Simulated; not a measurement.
# Fe2O4H2, r2SCAN: a self-consistent calculation at fixed positions

Program: an electronic-structure code (development build), plane waves with its own PAW datasets. The cell matches entry 1011088 of the Crystallography Open Database, at 0.965 times its volume per atom.

## Input

Lengths are in Å, energies in eV and positions fractional. Keys for the starting density, mixing and convergence are left out.

```yaml
crystal:
  lattice:
    - [-3.8247149, 0.0, 0.0]
    - [0.0, -6.12745022, 1.51209659]
    - [0.0, 6.12745022, 1.51209659]
  atoms:
    - { symbol: Fe, position: [0.75, 0.19, 0.81] }
    - { symbol: Fe, position: [0.25, 0.81, 0.19] }
    - { symbol: O, position: [0.75, 0.81, 0.19] }
    - { symbol: O, position: [0.25, 0.19, 0.81] }
    - { symbol: O, position: [0.75, 0.577, 0.423] }
    - { symbol: O, position: [0.25, 0.423, 0.577] }
    - { symbol: H, position: [0.0, 0.0, 0.0] }
    - { symbol: H, position: [0.5, 0.0, 0.0] }
kpoints:
  mp_grid: { grid: [5, 6, 6], shift: [0.0, 0.0, 0.0] }
magnetization:
  spin_polarized: false
scf:
  occupations: { method: gaussian, width: 0.0367 }
  lower_state_search: "off"
hamiltonian:
  pseudopotentials: { kind: paw }
  xc: r2scan
basis:
  ecutwfc: 500
```

## Result

- Free energy: -11266.9964 eV per cell, -1408.3745 eV per atom (its zero depends on the PAW datasets)
- Energy extrapolated to zero smearing: -11266.9918 eV per cell
- Valence electrons: 58
- k-points at the start of the run: 39
- Spin: not polarised

Electrons near each atom are the smooth valence density's integral over a sphere (radii in Å: Fe 1.40, O 0.95, H 0.66). The spheres may overlap, only waves up to 11 Å⁻¹ are summed, and the values aren't ionic charges.

| Atom | Electrons |
|---|---|
| Fe 1 | 16.15 |
| Fe 2 | 16.15 |
| O 3 | 5.67 |
| O 4 | 5.67 |
| O 5 | 5.46 |
| O 6 | 5.46 |
| H 7 | 0.33 |
| H 8 | 0.33 |

Long-wave Fourier components of the smooth valence density, as its integral over the cell times exp(-iG·r), in electrons:

| h k l | d, Å | Re | Im |
|---|---|---|---|
| 0 1 -1 | 6.128 | -21.2 | 0.00 |
| 1 1 -1 | 3.244 | 17.3 | 0.00 |
| 1 -1 1 | 3.244 | -17.3 | 0.00 |
| 0 2 -2 | 3.064 | -0.27 | 0.00 |
| 0 0 1 | 2.936 | 4.50 | 0.00 |
| 0 1 0 | 2.936 | 4.50 | 0.00 |
| 0 1 -2 | 2.431 | -24.9 | 0.00 |
| 0 2 -1 | 2.431 | -24.9 | 0.00 |
| 1 2 -2 | 2.391 | -5.37 | 0.00 |
| 1 -2 2 | 2.391 | 5.37 | 0.00 |
| 1 0 1 | 2.329 | -7.86 | 0.00 |
| 1 0 -1 | 2.329 | 7.86 | 0.00 |
| 1 1 0 | 2.329 | 7.86 | 0.00 |
| 1 -1 0 | 2.329 | -7.86 | 0.00 |

This state isn't known to be the ground state.
